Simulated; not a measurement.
# Sn, r2SCAN: a self-consistent calculation at fixed positions

Program: an electronic-structure code (development build), plane waves with its own PAW datasets. The system is an isolated atom, molecule or cluster in a periodic box.

## Input

Lengths are in Å, energies in eV and positions fractional. Keys for the starting density, mixing and convergence are left out.

```yaml
crystal:
  lattice:
    - [8.276853, 0.0, 0.0]
    - [0.0, 11.018979, 0.0]
    - [0.0, 0.0, 9.669349]
  atoms:
    - { symbol: Sn, position: [0.998483, 0.470396, 0.306549] }
kpoints:
  mp_grid: { grid: [1, 1, 1], shift: [0.0, 0.0, 0.0] }
magnetization:
  spin_polarized: false
scf:
  occupations: { method: cold, width: 0.0767 }
  lower_state_search: "off"
hamiltonian:
  pseudopotentials: { kind: paw }
  xc: r2scan
basis:
  ecutwfc: 500
```

## Result

- Free energy: -6034.3690 eV per cell, -6034.3690 eV per atom (its zero depends on the PAW datasets)
- Energy extrapolated to zero smearing: -6034.3435 eV per cell
- Valence electrons: 14
- k-points at the start of the run: 1
- Spin: not polarised

Electrons near each atom are the smooth valence density's integral over a sphere (radii in Å: Sn 1.40). The spheres may overlap, only waves up to 11 Å⁻¹ are summed, and the values aren't ionic charges.

| Atom | Electrons |
|---|---|
| Sn 1 | 11.95 |

Long-wave Fourier components of the smooth valence density, as its integral over the cell times exp(-iG·r), in electrons:

| h k l | d, Å | Re | Im |
|---|---|---|---|
| 0 1 0 | 11.019 | -13.0 | -2.45 |
| 0 0 1 | 9.669 | -4.54 | -12.2 |
| 1 0 0 | 8.277 | 12.8 | 0.12 |
| 0 1 1 | 7.268 | 2.09 | 12.2 |
| 0 1 -1 | 7.268 | 6.39 | -10.6 |
| 1 1 0 | 6.618 | -11.9 | -2.36 |
| 1 -1 0 | 6.618 | -12.0 | 2.14 |
| 1 0 1 | 6.288 | -4.07 | -11.3 |
| 1 0 -1 | 6.288 | -4.28 | 11.2 |
| 0 2 0 | 5.510 | 10.7 | 4.16 |
| 1 1 1 | 5.461 | 1.82 | 11.3 |
| 1 1 -1 | 5.461 | 5.99 | -9.76 |
| 1 -1 1 | 5.461 | 5.81 | 9.87 |
| 1 -1 -1 | 5.461 | 2.04 | -11.3 |

This state isn't known to be the ground state.
